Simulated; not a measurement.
# SrRhF6, PBE: a self-consistent calculation at fixed positions

Program: an electronic-structure code (development build), plane waves with its own PAW datasets. The cell is a known structure type with other elements put in, then strained and with its atoms displaced. It was generated, and needn't be a real material.

## Input

Lengths are in Å, energies in eV and positions fractional. Keys for the starting density, mixing and convergence are left out.

```yaml
crystal:
  lattice:
    - [2.726462, 4.688212, -0.08141]
    - [-2.653007, 4.645802, -0.114025]
    - [0.004877, -3.212921, 4.698789]
  atoms:
    - { symbol: Sr, position: [0.505611, 0.508634, 0.514399] }
    - { symbol: Rh, position: [0.991406, 0.012585, 0.013201] }
    - { symbol: F, position: [0.237254, 0.900147, 0.753878] }
    - { symbol: F, position: [0.634595, 0.229301, 0.748973] }
    - { symbol: F, position: [0.905845, 0.60663, 0.760168] }
    - { symbol: F, position: [0.757497, 0.124249, 0.247828] }
    - { symbol: F, position: [0.372414, 0.755092, 0.243464] }
    - { symbol: F, position: [0.118338, 0.381634, 0.252237] }
kpoints:
  mp_grid: { grid: [4, 4, 4], shift: [0.0, 0.0, 0.0] }
magnetization:
  spin_polarized: false
scf:
  occupations: { method: tetrahedron }
  lower_state_search: "off"
hamiltonian:
  pseudopotentials: { kind: paw }
  xc: pbe
basis:
  ecutwfc: 420
```

## Result

- Free energy: -14797.0370 eV per cell, -1849.6296 eV per atom (its zero depends on the PAW datasets)
- Valence electrons: 69
- k-points at the start of the run: 36
- Spin: not polarised

Electrons near each atom are the smooth valence density's integral over a sphere (radii in Å: Sr 1.40, Rh 1.40, F 0.96). The spheres may overlap, only waves up to 11 Å⁻¹ are summed, and the values aren't ionic charges.

| Atom | Electrons |
|---|---|
| Sr 1 | 8.75 |
| Rh 2 | 16.21 |
| F 3 | 6.67 |
| F 4 | 6.69 |
| F 5 | 6.69 |
| F 6 | 6.70 |
| F 7 | 6.67 |
| F 8 | 6.70 |

Long-wave Fourier components of the smooth valence density, as its integral over the cell times exp(-iG·r), in electrons:

| h k l | d, Å | Re | Im |
|---|---|---|---|
| 0 0 1 | 4.630 | 7.24 | -0.45 |
| 1 1 -1 | 4.479 | 7.12 | 1.27 |
| 1 0 0 | 4.432 | 8.52 | 0.35 |
| 0 1 0 | 4.348 | 7.38 | -1.67 |
| 0 1 -1 | 3.910 | 22.0 | -0.05 |
| 1 0 -1 | 3.907 | 22.7 | 1.04 |
| 1 1 0 | 3.797 | 22.5 | -0.67 |
| 1 1 -2 | 2.844 | 10.3 | 2.77 |
| 1 0 1 | 2.778 | 10.4 | 0.00 |
| 0 1 1 | 2.735 | 10.5 | -0.88 |
| 2 1 -1 | 2.711 | -0.50 | 1.71 |
| 1 -1 0 | 2.689 | -2.53 | 1.56 |
| 1 2 -1 | 2.673 | -0.08 | -0.90 |
| 0 1 -2 | 2.417 | 4.39 | 1.61 |

This state isn't known to be the ground state.
